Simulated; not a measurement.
# S8Lu4Cd2, r2SCAN: a self-consistent calculation at fixed positions

Program: an electronic-structure code (development build), plane waves with its own PAW datasets. The cell is a slab in vacuum. It was generated, and needn't be a real material.

## Input

Lengths are in Å, energies in eV and positions fractional. Keys for the starting density, mixing and convergence are left out.

```yaml
crystal:
  lattice:
    - [7.723269, 0.0, 0.0]
    - [-3.843822, 6.70333, 0.0]
    - [0.0, 0.0, 17.476893]
  atoms:
    - { symbol: S, position: [0.016325, 0.466753, 0.125439] }
    - { symbol: S, position: [0.868256, 0.145332, 0.298964] }
    - { symbol: S, position: [0.364757, 0.669197, 0.303957] }
    - { symbol: S, position: [0.862187, 0.661951, 0.286693] }
    - { symbol: S, position: [0.504318, 0.481114, 0.105153] }
    - { symbol: S, position: [0.367567, 0.167157, 0.286488] }
    - { symbol: S, position: [0.525243, 0.976451, 0.111902] }
    - { symbol: S, position: [0.043654, 0.97844, 0.125657] }
    - { symbol: Lu, position: [0.689808, 0.833437, 0.210723] }
    - { symbol: Lu, position: [0.202688, 0.836093, 0.202983] }
    - { symbol: Lu, position: [0.316747, 0.613981, 0.017418] }
    - { symbol: Lu, position: [0.209361, 0.319983, 0.207011] }
    - { symbol: Cd, position: [0.672898, 0.308178, 0.338057] }
    - { symbol: Cd, position: [0.705507, 0.319487, 0.079136] }
kpoints:
  mp_grid: { grid: [3, 3, 1], shift: [0.5, 0.0, 0.0] }
magnetization:
  spin_polarized: false
scf:
  occupations: { method: fermi_dirac }
  lower_state_search: "off"
hamiltonian:
  pseudopotentials: { kind: paw }
  xc: r2scan
basis:
  ecutwfc: 500
```

## Result

- Free energy: -82774.5441 eV per cell, -5912.4674 eV per atom (its zero depends on the PAW datasets)
- Energy extrapolated to zero smearing: -82774.4457 eV per cell
- Valence electrons: 188
- k-points at the start of the run: 5
- Spin: not polarised

Electrons near each atom are the smooth valence density's integral over a sphere (radii in Å: S 1.32, Lu 1.40, Cd 1.40). The spheres may overlap, only waves up to 11 Å⁻¹ are summed, and the values aren't ionic charges.

| Atom | Electrons |
|---|---|
| S 1 | 5.50 |
| S 2 | 5.33 |
| S 3 | 5.24 |
| S 4 | 5.32 |
| S 5 | 5.41 |
| S 6 | 5.55 |
| S 7 | 5.44 |
| S 8 | 5.45 |
| Lu 9 | 22.82 |
| Lu 10 | 22.92 |
| Lu 11 | 22.63 |
| Lu 12 | 22.86 |
| Cd 13 | 18.82 |
| Cd 14 | 18.91 |

Long-wave Fourier components of the smooth valence density, as its integral over the cell times exp(-iG·r), in electrons:

| h k l | d, Å | Re | Im |
|---|---|---|---|
| 0 0 1 | 17.477 | 61.9 | -139 |
| 0 0 2 | 8.738 | -52.5 | -50.8 |
| 0 1 0 | 6.703 | -16.9 | 0.23 |
| 1 0 0 | 6.700 | -18.5 | -10.7 |
| 1 -1 0 | 6.684 | -15.0 | 11.9 |
| 0 1 1 | 6.259 | -18.9 | 10.8 |
| 0 1 -1 | 6.259 | -13.9 | 16.0 |
| 1 0 1 | 6.256 | -10.7 | -14.7 |
| 1 0 -1 | 6.256 | -5.72 | -26.6 |
| 1 -1 1 | 6.243 | -7.78 | 21.2 |
| 1 -1 -1 | 6.243 | -8.42 | 19.3 |
| 0 0 3 | 5.826 | -5.16 | 16.3 |
| 0 1 2 | 5.319 | -15.7 | -5.16 |
| 0 1 -2 | 5.319 | -41.3 | -0.22 |

This state isn't known to be the ground state.
